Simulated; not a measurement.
# BeCrF6, r2SCAN with spin-orbit coupling: a self-consistent calculation at fixed positions

Program: an electronic-structure code (development build), plane waves with its own PAW datasets. The cell is a known structure type with other elements put in, then strained and with its atoms displaced. It was generated, and needn't be a real material.

## Input

Lengths are in Å, energies in eV and positions fractional. Keys for the starting density, mixing and convergence are left out.

```yaml
crystal:
  lattice:
    - [2.42525, 4.211261, -0.038044]
    - [-2.426999, 4.212271, 0.06008]
    - [-0.088982, -2.796231, 4.399802]
  atoms:
    - { symbol: Be, position: [0.495978, 0.498231, 0.545618] }
    - { symbol: Cr, position: [0.993156, 0.998399, 0.981273], spin: 3, spin_axis: [0.49904, 0.86654, -0.00783] }
    - { symbol: F, position: [0.228802, 0.645173, 0.797455] }
    - { symbol: F, position: [0.927445, 0.213841, 0.745396] }
    - { symbol: F, position: [0.657313, 0.912815, 0.796023] }
    - { symbol: F, position: [0.786689, 0.391079, 0.234562] }
    - { symbol: F, position: [0.053566, 0.743604, 0.209542] }
    - { symbol: F, position: [0.381426, 0.052757, 0.222707] }
kpoints:
  mp_grid: { grid: [5, 5, 4], shift: [0.0, 0.5, 0.5] }
magnetization:
  noncollinear: true
  spin_orbit: true
scf:
  occupations: { method: fermi_dirac }
hamiltonian:
  pseudopotentials: { kind: paw_fr }
  xc: r2scan
basis:
  ecutwfc: 500
```

## Result

- Free energy: -8335.3005 eV per cell, -1041.9126 eV per atom (its zero depends on the PAW datasets)
- Energy extrapolated to zero smearing: -8335.2949 eV per cell
- Valence electrons: 58
- k-points at the start of the run: 100
- Spin: spinor wavefunctions
- Total spin moment of the cell: about (1.0, 1.7, 0.0) μB

Electrons near each atom are the smooth valence density's integral over a sphere (radii in Å: Be 1.31, Cr 1.40, F 0.96). The spheres may overlap, only waves up to 11 Å⁻¹ are summed, and the values aren't ionic charges. The spin moments are the program's own, under a smooth weight round each atom that overlaps its neighbours', so an atom can show some of a neighbour's spin and they needn't add up to the total.

| Atom | Electrons | Spin moment (x, y, z), μB |
|---|---|---|
| Be 1 | 1.15 | 0.01, 0.01, 0.00 |
| Cr 2 | 16.63 | 0.86, 1.50, -0.01 |
| F 3 | 6.83 | 0.11, 0.20, 0.00 |
| F 4 | 6.78 | 0.11, 0.20, 0.00 |
| F 5 | 6.87 | 0.14, 0.24, 0.00 |
| F 6 | 6.71 | 0.05, 0.09, 0.00 |
| F 7 | 6.72 | 0.07, 0.12, 0.00 |
| F 8 | 6.76 | 0.08, 0.14, 0.00 |

Long-wave Fourier components of the smooth valence density, as its integral over the cell times exp(-iG·r), in electrons:

| h k l | d, Å | Re | Im |
|---|---|---|---|
| 0 0 1 | 4.404 | 17.0 | 1.05 |
| 0 1 0 | 4.050 | 13.7 | 2.40 |
| 1 1 -1 | 4.007 | 13.4 | -1.98 |
| 1 0 0 | 3.967 | 15.7 | 1.97 |
| 1 0 -1 | 3.599 | 12.2 | -2.11 |
| 1 1 0 | 3.560 | 11.8 | 0.65 |
| 0 1 -1 | 3.487 | 12.3 | 0.28 |
| 0 1 1 | 2.646 | 7.74 | 5.50 |
| 1 1 -2 | 2.593 | 9.33 | 0.13 |
| 1 0 1 | 2.557 | 6.48 | 0.84 |
| 1 2 -1 | 2.430 | -3.64 | -1.29 |
| 2 1 -1 | 2.430 | -7.77 | 0.20 |
| 1 -1 0 | 2.425 | -5.32 | 0.50 |
| 1 0 -2 | 2.271 | 3.56 | -0.65 |

This state isn't known to be the ground state.
